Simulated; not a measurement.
# Ti2Cl2O2, a composed functional: a self-consistent calculation at fixed positions

Program: an electronic-structure code (development build), plane waves with its own PAW datasets. The cell matches entry 1538554 of the Crystallography Open Database, at 1.028 times its volume per atom.

## Input

Lengths are in Å, energies in eV and positions fractional. Keys for the starting density, mixing and convergence are left out.

```yaml
crystal:
  lattice:
    - [3.824829, 0.0, 0.0]
    - [0.0, 3.411062, 0.0]
    - [0.0, 0.0, 8.103794]
  atoms:
    - { symbol: Ti, position: [0.0, 0.5, 0.122], spin: 1.0 }
    - { symbol: Ti, position: [0.5, 0.0, 0.878], spin: 1.0 }
    - { symbol: Cl, position: [0.0, 0.0, 0.32] }
    - { symbol: Cl, position: [0.5, 0.5, 0.68] }
    - { symbol: O, position: [0.0, 0.0, 0.935] }
    - { symbol: O, position: [0.5, 0.5, 0.065] }
kpoints:
  mp_grid: { grid: [5, 5, 3], shift: [0, 0, 0] }
magnetization:
  spin_polarized: true
scf:
  occupations: { method: gaussian, width: 0.1587 }
hamiltonian:
  pseudopotentials: { kind: paw }
  xc: { preset: r2scan0, exx: 0.095 }
basis:
  ecutwfc: 500
```

## Result

- Free energy: -8322.1806 eV per cell, -1387.0301 eV per atom (its zero depends on the PAW datasets)
- Energy extrapolated to zero smearing: -8322.1806 eV per cell
- Valence electrons: 50
- k-points at the start of the run: 18
- Spin: collinear
- Total spin moment of the cell: about 2.0 μB

Electrons near each atom are the smooth valence density's integral over a sphere (radii in Å: Ti 1.40, Cl 1.28, O 0.95). The spheres may overlap, only waves up to 11 Å⁻¹ are summed, and the values aren't ionic charges. The spin moments are the program's own, from other spheres that don't overlap.

| Atom | Electrons | Spin moment, μB |
|---|---|---|
| Ti 1 | 11.23 | 0.70 |
| Ti 2 | 11.23 | 0.70 |
| Cl 3 | 6.33 | 0.01 |
| Cl 4 | 6.33 | 0.01 |
| O 5 | 5.79 | -0.01 |
| O 6 | 5.79 | -0.01 |

Long-wave Fourier components of the smooth valence density, as its integral over the cell times exp(-iG·r), in electrons:

| h k l | d, Å | Re | Im |
|---|---|---|---|
| 0 0 1 | 8.104 | 20.9 | 0.00 |
| 0 0 2 | 4.052 | 1.59 | 0.00 |
| 1 0 1 | 3.459 | 0.00 | -14.7 |
| 1 0 -1 | 3.459 | 0.00 | 14.7 |
| 0 1 1 | 3.144 | 0.00 | 7.14 |
| 0 1 -1 | 3.144 | 0.00 | -7.14 |
| 1 0 2 | 2.781 | 0.00 | -2.63 |
| 1 0 -2 | 2.781 | 0.00 | 2.63 |
| 0 0 3 | 2.701 | -0.24 | 0.00 |
| 0 1 2 | 2.610 | 0.00 | 23.0 |
| 0 1 -2 | 2.610 | 0.00 | -23.0 |
| 1 1 0 | 2.546 | 0.73 | 0.00 |
| 1 -1 0 | 2.546 | 0.73 | 0.00 |
| 1 1 1 | 2.429 | -3.63 | 0.00 |

This state isn't known to be the ground state. A hybrid can settle in a wrong state on a partly filled d or f shell, so these values are doubtful.
